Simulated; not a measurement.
# Th2Zn4, r2SCAN: a self-consistent calculation at fixed positions

Program: an electronic-structure code (development build), plane waves with its own PAW datasets. The cell is a known structure type with other elements put in, at an estimated volume. It was generated, and needn't be a real material.

## Input

Lengths are in Å, energies in eV and positions fractional. Keys for the starting density, mixing and convergence are left out.

```yaml
crystal:
  lattice:
    - [0.0, 4.272267, 4.272267]
    - [4.272267, 0.0, 4.272267]
    - [4.272267, 4.272267, 0.0]
  atoms:
    - { symbol: Th, position: [0.0, 0.0, 0.0] }
    - { symbol: Th, position: [0.25, 0.25, 0.25] }
    - { symbol: Zn, position: [0.625, 0.625, 0.625] }
    - { symbol: Zn, position: [0.125, 0.625, 0.625] }
    - { symbol: Zn, position: [0.625, 0.625, 0.125] }
    - { symbol: Zn, position: [0.625, 0.125, 0.625] }
kpoints:
  mp_grid: { grid: [4, 4, 4], shift: [0.0, 0.0, 0.0] }
magnetization:
  spin_polarized: false
scf:
  occupations: { method: fermi_dirac }
  lower_state_search: "off"
hamiltonian:
  pseudopotentials: { kind: paw }
  xc: r2scan
basis:
  ecutwfc: 500
```

## Result

- Free energy: -39791.6730 eV per cell, -6631.9455 eV per atom (its zero depends on the PAW datasets)
- Energy extrapolated to zero smearing: -39791.5963 eV per cell
- Valence electrons: 72
- k-points at the start of the run: 8
- Spin: not polarised

Electrons near each atom are the smooth valence density's integral over a sphere (radii in Å: Th 1.40, Zn 1.40). The spheres may overlap, only waves up to 11 Å⁻¹ are summed, and the values aren't ionic charges.

| Atom | Electrons |
|---|---|
| Th 1 | 8.38 |
| Th 2 | 8.38 |
| Zn 3 | 10.96 |
| Zn 4 | 10.96 |
| Zn 5 | 10.96 |
| Zn 6 | 10.96 |

Long-wave Fourier components of the smooth valence density, as the integral over the cell of the density times exp(-iG·r), in electrons:

| h k l | d, Å | Re | Im |
|---|---|---|---|
| 0 0 1 | 4.933 | -7.16 | 7.16 |
| 0 1 0 | 4.933 | -7.16 | 7.16 |
| 1 0 0 | 4.933 | -7.16 | 7.16 |
| 1 1 1 | 4.933 | -7.16 | -7.16 |
| 0 1 -1 | 3.021 | 7.35 | 0.00 |
| 1 0 -1 | 3.021 | 7.35 | 0.00 |
| 1 1 2 | 3.021 | 7.35 | 0.00 |
| 1 2 1 | 3.021 | 7.35 | 0.00 |
| 1 -1 0 | 3.021 | 7.35 | 0.00 |
| 2 1 1 | 3.021 | 7.35 | 0.00 |
| 0 1 2 | 2.576 | 13.5 | 13.5 |
| 0 2 1 | 2.576 | 13.5 | 13.5 |
| 1 0 2 | 2.576 | 13.5 | 13.5 |
| 1 1 -1 | 2.576 | 13.5 | -13.5 |

This state isn't known to be the ground state.
